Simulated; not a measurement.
# As8Sc8, r2SCAN: a self-consistent calculation at fixed positions

Program: an electronic-structure code (development build), plane waves with its own PAW datasets. The cell is a known structure type with other elements put in, at an estimated volume, with no exact symmetry. It was generated, and needn't be a real material.

## Input

Lengths are in Å, energies in eV and positions fractional. Keys for the starting density, mixing and convergence are left out.

```yaml
crystal:
  lattice:
    - [5.72318163, -0.09640508, 0.04571301]
    - [-0.08922654, 5.15833276, -0.01758093]
    - [0.07938542, -0.03298718, 9.85926968]
  atoms:
    - { symbol: As, position: [0.334255, 0.122921, 0.27942] }
    - { symbol: As, position: [0.154047, 0.812592, 0.785594] }
    - { symbol: As, position: [0.856271, 0.374593, 0.718645] }
    - { symbol: As, position: [0.651886, 0.666559, 0.209312] }
    - { symbol: Sc, position: [0.426272, 0.934148, 0.043902] }
    - { symbol: Sc, position: [0.10714, 0.111712, 0.534656] }
    - { symbol: Sc, position: [0.913592, 0.563526, 0.974068] }
    - { symbol: Sc, position: [0.59182, 0.444889, 0.453336] }
    - { symbol: As, position: [0.387303, 0.404828, 0.157537] }
    - { symbol: As, position: [0.086823, 0.572971, 0.645814] }
    - { symbol: As, position: [0.928724, 0.090229, 0.826528] }
    - { symbol: As, position: [0.564719, 0.92672, 0.356178] }
    - { symbol: Sc, position: [0.145589, 0.681428, 0.32718] }
    - { symbol: Sc, position: [0.36677, 0.346499, 0.845489] }
    - { symbol: Sc, position: [0.632344, 0.834872, 0.67594] }
    - { symbol: Sc, position: [0.860861, 0.160061, 0.160365] }
kpoints:
  mp_grid: { grid: [3, 4, 2], shift: [0.0, 0.5, 0.5] }
magnetization:
  spin_polarized: false
scf:
  occupations: { method: cold, width: 0.0464 }
  lower_state_search: "off"
hamiltonian:
  pseudopotentials: { kind: paw }
  xc: r2scan
basis:
  ecutwfc: 500
```

## Result

- Free energy: -56020.5078 eV per cell, -3501.2817 eV per atom (its zero depends on the PAW datasets)
- Energy extrapolated to zero smearing: -56020.5088 eV per cell
- Valence electrons: 208
- k-points at the start of the run: 12
- Spin: not polarised

Electrons near each atom are the smooth valence density's integral over a sphere (radii in Å: As 1.40, Sc 1.40). The spheres may overlap, only waves up to 11 Å⁻¹ are summed, and the values aren't ionic charges.

| Atom | Electrons |
|---|---|
| As 1 | 16.08 |
| As 2 | 15.69 |
| As 3 | 16.42 |
| As 4 | 15.26 |
| Sc 5 | 9.82 |
| Sc 6 | 9.66 |
| Sc 7 | 9.71 |
| Sc 8 | 9.68 |
| As 9 | 15.43 |
| As 10 | 16.34 |
| As 11 | 15.65 |
| As 12 | 15.63 |
| Sc 13 | 9.75 |
| Sc 14 | 9.59 |
| Sc 15 | 9.62 |
| Sc 16 | 9.63 |

Long-wave Fourier components of the smooth valence density, as the integral over the cell of the density times exp(-iG·r), in electrons:

| h k l | d, Å | Re | Im |
|---|---|---|---|
| 0 0 1 | 9.858 | 0.33 | -1.12 |
| 1 0 0 | 5.720 | 0.66 | -6.00 |
| 0 1 0 | 5.156 | -2.29 | 1.40 |
| 1 0 1 | 4.982 | -3.10 | 52.6 |
| 0 0 2 | 4.929 | -50.8 | -2.31 |
| 1 0 -1 | 4.914 | 3.13 | -50.4 |
| 0 1 -1 | 4.581 | -0.94 | 2.07 |
| 0 1 1 | 4.557 | -0.68 | -11.8 |
| 1 -1 0 | 3.896 | -4.82 | -0.85 |
| 1 1 0 | 3.767 | -8.12 | -8.28 |
| 1 0 2 | 3.764 | 3.96 | -2.04 |
| 1 0 -2 | 3.705 | -10.2 | 4.92 |
| 1 -1 1 | 3.643 | 3.27 | -20.3 |
| 1 -1 -1 | 3.604 | 8.63 | 19.5 |

This state isn't known to be the ground state.
